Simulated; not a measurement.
# Nb10Sb4Be2, a composed functional: a self-consistent calculation at fixed positions

Program: an electronic-structure code (development build), plane waves with its own PAW datasets. The cell is a known structure type with other elements put in, then strained and with its atoms displaced. It was generated, and needn't be a real material.

## Input

Lengths are in Å, energies in eV and positions fractional. Keys for the starting density, mixing and convergence are left out.

```yaml
crystal:
  lattice:
    - [0.020457, -0.160865, 5.319701]
    - [5.297729, -5.485179, 2.841452]
    - [5.196386, 5.404293, -2.800476]
  atoms:
    - { symbol: Nb, position: [0.74286, 0.513637, 0.506994] }
    - { symbol: Nb, position: [0.2529, 0.498878, 0.491891] }
    - { symbol: Sb, position: [0.656773, 0.499963, 0.829776] }
    - { symbol: Sb, position: [0.152289, 0.17053, 0.494776] }
    - { symbol: Sb, position: [0.3526, 0.504172, 0.193009] }
    - { symbol: Sb, position: [0.843963, 0.82492, 0.507401] }
    - { symbol: Nb, position: [0.211949, 0.85017, 0.295309] }
    - { symbol: Nb, position: [0.073943, 0.707069, 0.848676] }
    - { symbol: Nb, position: [0.778132, 0.153346, 0.692417] }
    - { symbol: Nb, position: [0.948725, 0.286428, 0.153149] }
    - { symbol: Nb, position: [0.279679, 0.293382, 0.859363] }
    - { symbol: Nb, position: [0.411806, 0.84715, 0.699456] }
    - { symbol: Nb, position: [0.721944, 0.704409, 0.143815] }
    - { symbol: Nb, position: [0.583952, 0.148057, 0.297238] }
    - { symbol: Be, position: [0.250093, 0.004735, 0.005559] }
    - { symbol: Be, position: [0.754357, 0.994207, 0.99648] }
kpoints:
  mp_grid: { grid: [4, 3, 3], shift: [0.0, 0.0, 0.0] }
magnetization:
  spin_polarized: false
scf:
  occupations: { method: fermi_dirac, width: 0.0238 }
  lower_state_search: "off"
hamiltonian:
  pseudopotentials: { kind: paw }
  xc: { exchange: r2scan, correlation: pbesol }
basis:
  ecutwfc: 500
```

## Result

- Free energy: -71929.9100 eV per cell, -4495.6194 eV per atom (its zero depends on the PAW datasets)
- Energy extrapolated to zero smearing: -71929.9014 eV per cell
- Valence electrons: 194
- k-points at the start of the run: 19
- Spin: not polarised

Electrons near each atom are the smooth valence density's integral over a sphere (radii in Å: Nb 1.40, Sb 1.40, Be 1.31). The spheres may overlap, only waves up to 11 Å⁻¹ are summed, and the values aren't ionic charges.

| Atom | Electrons |
|---|---|
| Nb 1 | 11.58 |
| Nb 2 | 11.57 |
| Sb 3 | 13.49 |
| Sb 4 | 13.48 |
| Sb 5 | 13.55 |
| Sb 6 | 13.52 |
| Nb 7 | 11.25 |
| Nb 8 | 11.20 |
| Nb 9 | 11.23 |
| Nb 10 | 11.21 |
| Nb 11 | 11.14 |
| Nb 12 | 11.22 |
| Nb 13 | 11.20 |
| Nb 14 | 11.23 |
| Be 15 | 1.79 |
| Be 16 | 1.77 |

Long-wave Fourier components of the smooth valence density, as its integral over the cell times exp(-iG·r), in electrons:

| h k l | d, Å | Re | Im |
|---|---|---|---|
| 0 1 0 | 7.553 | -19.3 | 1.36 |
| 0 0 1 | 7.441 | -22.0 | -1.30 |
| 0 1 -1 | 5.356 | -10.6 | -0.63 |
| 0 1 1 | 5.247 | -13.6 | -0.49 |
| 1 1 -1 | 4.878 | -3.66 | -1.16 |
| 1 1 0 | 4.753 | 4.15 | -0.73 |
| 1 0 -1 | 4.726 | 0.36 | -0.23 |
| 1 0 0 | 4.649 | 0.93 | -0.82 |
| 0 2 0 | 3.776 | -12.2 | -3.09 |
| 0 0 2 | 3.720 | -10.2 | 0.57 |
| 1 2 -1 | 3.667 | 9.12 | 1.63 |
| 1 1 -2 | 3.629 | -10.5 | -1.90 |
| 1 2 0 | 3.596 | -10.6 | 1.05 |
| 1 0 -2 | 3.549 | 6.40 | 3.42 |

This state isn't known to be the ground state.
